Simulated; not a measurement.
# TiRb2F6, a composed functional: a self-consistent calculation at fixed positions

Program: an electronic-structure code (development build), plane waves with its own PAW datasets. The cell is a known structure type with other elements put in, then strained and with its atoms displaced. It was generated, and needn't be a real material.

## Input

Lengths are in Å, energies in eV and positions fractional. Keys for the starting density, mixing and convergence are left out.

```yaml
crystal:
  lattice:
    - [6.285594, 0.18529, -0.054517]
    - [-2.982331, 5.303079, 0.092943]
    - [-0.043908, 0.061087, 5.233684]
  atoms:
    - { symbol: Ti, position: [0.003421, 0.005353, 0.993596] }
    - { symbol: Rb, position: [0.671549, 0.332717, 0.317844] }
    - { symbol: Rb, position: [0.332625, 0.670019, 0.70816] }
    - { symbol: F, position: [0.132707, 0.857587, 0.19644] }
    - { symbol: F, position: [0.148991, 0.287442, 0.193835] }
    - { symbol: F, position: [0.72397, 0.851183, 0.187859] }
    - { symbol: F, position: [0.859115, 0.130738, 0.798015] }
    - { symbol: F, position: [0.28203, 0.148808, 0.787619] }
    - { symbol: F, position: [0.859657, 0.710753, 0.79476] }
kpoints:
  mp_grid: { grid: [2, 2, 2], shift: [0, 0, 0] }
magnetization:
  spin_polarized: false
scf:
  occupations: { method: fermi_dirac }
hamiltonian:
  pseudopotentials: { kind: paw }
  xc: { preset: r2scan0, exx: 0.138 }
total_charge: 1
basis:
  ecutwfc: 500
```

## Result

The hybrid ran on the mesh above. Its free energy and density were then corrected to a 3×4×4 mesh, by adding the change that an r2SCAN run showed between the two meshes.

- Free energy: -13928.6848 eV per cell, -1547.6316 eV per atom (its zero depends on the PAW datasets)
- Valence electrons: 71
- k-points at the start of the run: 8
- Spin: not polarised

Electrons near each atom are the smooth valence density's integral over a sphere (radii in Å: Ti 1.40, Rb 1.40, F 0.96). The spheres may overlap, only waves up to 11 Å⁻¹ are summed, and the values aren't ionic charges.

| Atom | Electrons |
|---|---|
| Ti 1 | 12.80 |
| Rb 2 | 7.41 |
| Rb 3 | 7.41 |
| F 4 | 6.72 |
| F 5 | 6.67 |
| F 6 | 6.67 |
| F 7 | 6.76 |
| F 8 | 6.67 |
| F 9 | 6.64 |

Long-wave Fourier components of the smooth valence density, as its integral over the cell times exp(-iG·r), in electrons:

| h k l | d, Å | Re | Im |
|---|---|---|---|
| 1 0 0 | 5.569 | 17.4 | -0.09 |
| 0 1 0 | 5.388 | 16.2 | 0.02 |
| 1 -1 0 | 5.288 | 17.6 | -0.27 |
| 0 0 1 | 5.232 | 17.2 | 1.27 |
| 1 0 -1 | 3.820 | 11.7 | -0.46 |
| 1 0 1 | 3.807 | 16.3 | -0.57 |
| 0 1 1 | 3.800 | 11.7 | 1.68 |
| 1 -1 -1 | 3.771 | 16.8 | 1.30 |
| 0 1 -1 | 3.708 | 15.3 | 0.27 |
| 1 -1 1 | 3.670 | 11.7 | 1.57 |
| 1 1 0 | 3.200 | 7.22 | 0.52 |
| 2 -1 0 | 3.138 | 8.32 | -0.68 |
| 1 -2 0 | 3.040 | 7.18 | 1.00 |
| 2 0 0 | 2.785 | -11.3 | 0.24 |

This state isn't known to be the ground state.
